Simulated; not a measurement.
# Pt2F8, r2SCAN: a self-consistent calculation at fixed positions

Program: an electronic-structure code (development build), plane waves with its own PAW datasets. The cell matches entry 4030430 of the Crystallography Open Database, at 1.033 times its volume per atom.

## Input

Lengths are in Å, energies in eV and positions fractional. Keys for the starting density, mixing and convergence are left out.

```yaml
crystal:
  lattice:
    - [0.0, 4.692859, 2.887291]
    - [0.0, -4.692859, 2.887291]
    - [4.847535, 0.0, -2.887291]
  atoms:
    - { symbol: Pt, position: [0.0, 0.0, 0.0] }
    - { symbol: Pt, position: [0.75, 0.25, 0.5] }
    - { symbol: F, position: [0.2787, 0.0055, 0.3182] }
    - { symbol: F, position: [0.6873, 0.9605, 0.6818] }
    - { symbol: F, position: [0.7105, 0.9373, 0.1818] }
    - { symbol: F, position: [0.7555, 0.5287, 0.8182] }
    - { symbol: F, position: [0.7701, 0.4919, 0.326] }
    - { symbol: F, position: [0.1659, 0.4441, 0.674] }
    - { symbol: F, position: [0.1941, 0.4159, 0.174] }
    - { symbol: F, position: [0.2419, 0.0201, 0.826] }
kpoints:
  mp_grid: { grid: [4, 4, 4], shift: [0.5, 0.5, 0.5] }
magnetization:
  spin_polarized: false
scf:
  occupations: { method: fermi_dirac, width: 0.0116 }
  lower_state_search: "off"
hamiltonian:
  pseudopotentials: { kind: paw }
  xc: r2scan
basis:
  ecutwfc: 500
```

## Result

- Free energy: -31542.6440 eV per cell, -3154.2644 eV per atom (its zero depends on the PAW datasets)
- Energy extrapolated to zero smearing: -31542.6440 eV per cell
- Valence electrons: 92
- k-points at the start of the run: 15
- Spin: not polarised

Electrons near each atom are the smooth valence density's integral over a sphere (radii in Å: Pt 1.40, F 0.96). The spheres may overlap, only waves up to 11 Å⁻¹ are summed, and the values aren't ionic charges.

| Atom | Electrons |
|---|---|
| Pt 1 | 17.44 |
| Pt 2 | 17.44 |
| F 3 | 6.70 |
| F 4 | 6.70 |
| F 5 | 6.70 |
| F 6 | 6.70 |
| F 7 | 6.73 |
| F 8 | 6.73 |
| F 9 | 6.73 |
| F 10 | 6.73 |

Long-wave Fourier components of the smooth valence density, as its integral over the cell times exp(-iG·r), in electrons:

| h k l | d, Å | Re | Im |
|---|---|---|---|
| 0 1 0 | 4.386 | 14.0 | -15.1 |
| 0 1 -1 | 4.386 | 15.1 | 14.0 |
| 1 0 0 | 4.386 | 15.1 | 14.0 |
| 1 0 -1 | 4.386 | 14.0 | -15.1 |
| 1 -1 1 | 3.372 | 26.3 | 0.00 |
| 1 -1 -1 | 3.372 | 26.3 | 0.00 |
| 0 1 1 | 2.701 | 9.39 | 9.48 |
| 0 1 -2 | 2.701 | 9.48 | -9.39 |
| 1 0 1 | 2.701 | 9.48 | -9.39 |
| 1 0 -2 | 2.701 | 9.39 | 9.48 |
| 1 -2 0 | 2.646 | 8.82 | -8.99 |
| 1 -2 1 | 2.646 | 8.99 | 8.82 |
| 2 -1 0 | 2.646 | 8.99 | -8.82 |
| 2 -1 -1 | 2.646 | 8.82 | 8.99 |

This state isn't known to be the ground state.
